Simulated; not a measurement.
# Pt3O4, PBE: a self-consistent calculation at fixed positions

Program: an electronic-structure code (development build), plane waves with its own PAW datasets. The system is an isolated atom, molecule or cluster in a periodic box.

## Input

Lengths are in Å, energies in eV and positions fractional. Keys for the starting density, mixing and convergence are left out.

```yaml
crystal:
  lattice:
    - [13.129273, 0.0, 0.0]
    - [0.0, 13.129273, 0.0]
    - [0.0, 0.0, 13.129273]
  atoms:
    - { symbol: Pt, position: [0.473567932, 0.356669159, 0.499998874] }
    - { symbol: O, position: [0.567238525, 0.358626691, 0.38742648] }
    - { symbol: Pt, position: [0.593670593, 0.501957532, 0.387427606] }
    - { symbol: O, position: [0.68081129, 0.494109445, 0.5] }
    - { symbol: O, position: [0.5, 0.5, 0.5] }
    - { symbol: O, position: [0.567238525, 0.358626691, 0.61257352] }
    - { symbol: Pt, position: [0.593670593, 0.501957532, 0.612574646] }
kpoints:
  mp_grid: { grid: [1, 1, 1], shift: [0.0, 0.0, 0.0] }
magnetization:
  spin_polarized: false
scf:
  occupations: { method: fermi_dirac }
  lower_state_search: "off"
hamiltonian:
  pseudopotentials: { kind: paw }
  xc: pbe
total_charge: -1
basis:
  ecutwfc: 420
```

## Result

- Free energy: -39821.7317 eV per cell, -5688.8188 eV per atom (its zero depends on the PAW datasets)
- Energy extrapolated to zero smearing: -39821.5112 eV per cell
- Valence electrons: 79
- k-points at the start of the run: 1
- Spin: not polarised

Electrons near each atom are the smooth valence density's integral over a sphere (radii in Å: Pt 1.40, O 0.95). The spheres may overlap, only waves up to 11 Å⁻¹ are summed, and the values aren't ionic charges.

| Atom | Electrons |
|---|---|
| Pt 1 | 17.35 |
| O 2 | 5.62 |
| Pt 3 | 17.42 |
| O 4 | 5.69 |
| O 5 | 5.81 |
| O 6 | 5.62 |
| Pt 7 | 17.42 |

Long-wave Fourier components of the smooth valence density, as its integral over the cell times exp(-iG·r), in electrons:

| h k l | d, Å | Re | Im |
|---|---|---|---|
| 0 0 1 | 13.129 | -65.3 | 0.00 |
| 0 1 0 | 13.129 | -65.5 | -22.9 |
| 1 0 0 | 13.129 | -66.0 | 27.0 |
| 0 1 1 | 9.284 | 53.7 | 20.2 |
| 0 1 -1 | 9.284 | 53.7 | 20.2 |
| 1 0 1 | 9.284 | 54.7 | -20.5 |
| 1 0 -1 | 9.284 | 54.7 | -20.5 |
| 1 1 0 | 9.284 | 55.2 | -4.28 |
| 1 -1 0 | 9.284 | 52.1 | -46.8 |
| 1 1 1 | 7.580 | -44.8 | 0.90 |
| 1 1 -1 | 7.580 | -44.8 | 0.90 |
| 1 -1 1 | 7.580 | -43.3 | 38.5 |
| 1 -1 -1 | 7.580 | -43.3 | 38.5 |
| 0 0 2 | 6.565 | 33.9 | 0.00 |

This state isn't known to be the ground state.
